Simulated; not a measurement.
# Lu2Ga2O7, a composed functional: a self-consistent calculation at fixed positions

Program: an electronic-structure code (development build), plane waves with its own PAW datasets. The cell is a known structure type with other elements put in, at an estimated volume. It was generated, and needn't be a real material.

## Input

Lengths are in Å, energies in eV and positions fractional. Keys for the starting density, mixing and convergence are left out.

```yaml
crystal:
  lattice:
    - [3.37974, 4.415853, 0.0]
    - [3.37974, -4.415853, 0.0]
    - [0.978365, 0.0, -4.606802]
  atoms:
    - { symbol: Lu, position: [0.30718, 0.69282, 0.0] }
    - { symbol: Lu, position: [0.69282, 0.30718, 0.0] }
    - { symbol: Ga, position: [0.2196, 0.2196, 0.5879] }
    - { symbol: Ga, position: [0.7804, 0.7804, 0.4121] }
    - { symbol: O, position: [0.0, 0.0, 0.5] }
    - { symbol: O, position: [0.3832, 0.3832, 0.2844] }
    - { symbol: O, position: [0.6168, 0.6168, 0.7156] }
    - { symbol: O, position: [0.3877, 0.0857, 0.78] }
    - { symbol: O, position: [0.9143, 0.6123, 0.22] }
    - { symbol: O, position: [0.6123, 0.9143, 0.22] }
    - { symbol: O, position: [0.0857, 0.3877, 0.78] }
kpoints:
  mp_grid: { grid: [4, 4, 4], shift: [0.0, 0.0, 0.5] }
magnetization:
  spin_polarized: false
scf:
  occupations: { method: gaussian, width: 0.0144 }
  lower_state_search: "off"
hamiltonian:
  pseudopotentials: { kind: paw }
  xc: { exchange: r2scan, correlation: pbe }
basis:
  ecutwfc: 500
```

## Result

- Free energy: -41046.1165 eV per cell, -3731.4651 eV per atom (its zero depends on the PAW datasets)
- Energy extrapolated to zero smearing: -41046.1155 eV per cell
- Valence electrons: 118
- k-points at the start of the run: 20
- Spin: not polarised

Electrons near each atom are the smooth valence density's integral over a sphere (radii in Å: Lu 1.40, Ga 1.40, O 0.95). The spheres may overlap, only waves up to 11 Å⁻¹ are summed, and the values aren't ionic charges.

| Atom | Electrons |
|---|---|
| Lu 1 | 23.00 |
| Lu 2 | 23.00 |
| Ga 3 | 16.23 |
| Ga 4 | 16.23 |
| O 5 | 6.03 |
| O 6 | 5.90 |
| O 7 | 5.90 |
| O 8 | 5.90 |
| O 9 | 5.90 |
| O 10 | 5.90 |
| O 11 | 5.90 |

Long-wave Fourier components of the smooth valence density, as its integral over the cell times exp(-iG·r), in electrons:

| h k l | d, Å | Re | Im |
|---|---|---|---|
| 0 1 0 | 5.293 | -12.5 | 0.00 |
| 1 0 0 | 5.293 | -12.5 | 0.00 |
| 0 0 1 | 4.607 | 19.5 | 0.00 |
| 1 -1 0 | 4.416 | -0.32 | 0.00 |
| 0 1 1 | 3.802 | -4.81 | 0.00 |
| 1 0 1 | 3.802 | -4.81 | 0.00 |
| 1 1 0 | 3.306 | 5.31 | 0.00 |
| 0 1 -1 | 3.220 | -32.9 | 0.00 |
| 1 0 -1 | 3.220 | -32.9 | 0.00 |
| 1 -1 1 | 3.188 | -50.4 | 0.00 |
| 1 -1 -1 | 3.188 | -50.4 | 0.00 |
| 1 1 1 | 2.997 | 55.7 | 0.00 |
| 1 -2 0 | 2.689 | 28.2 | 0.00 |
| 2 -1 0 | 2.689 | 28.2 | 0.00 |

This state isn't known to be the ground state.
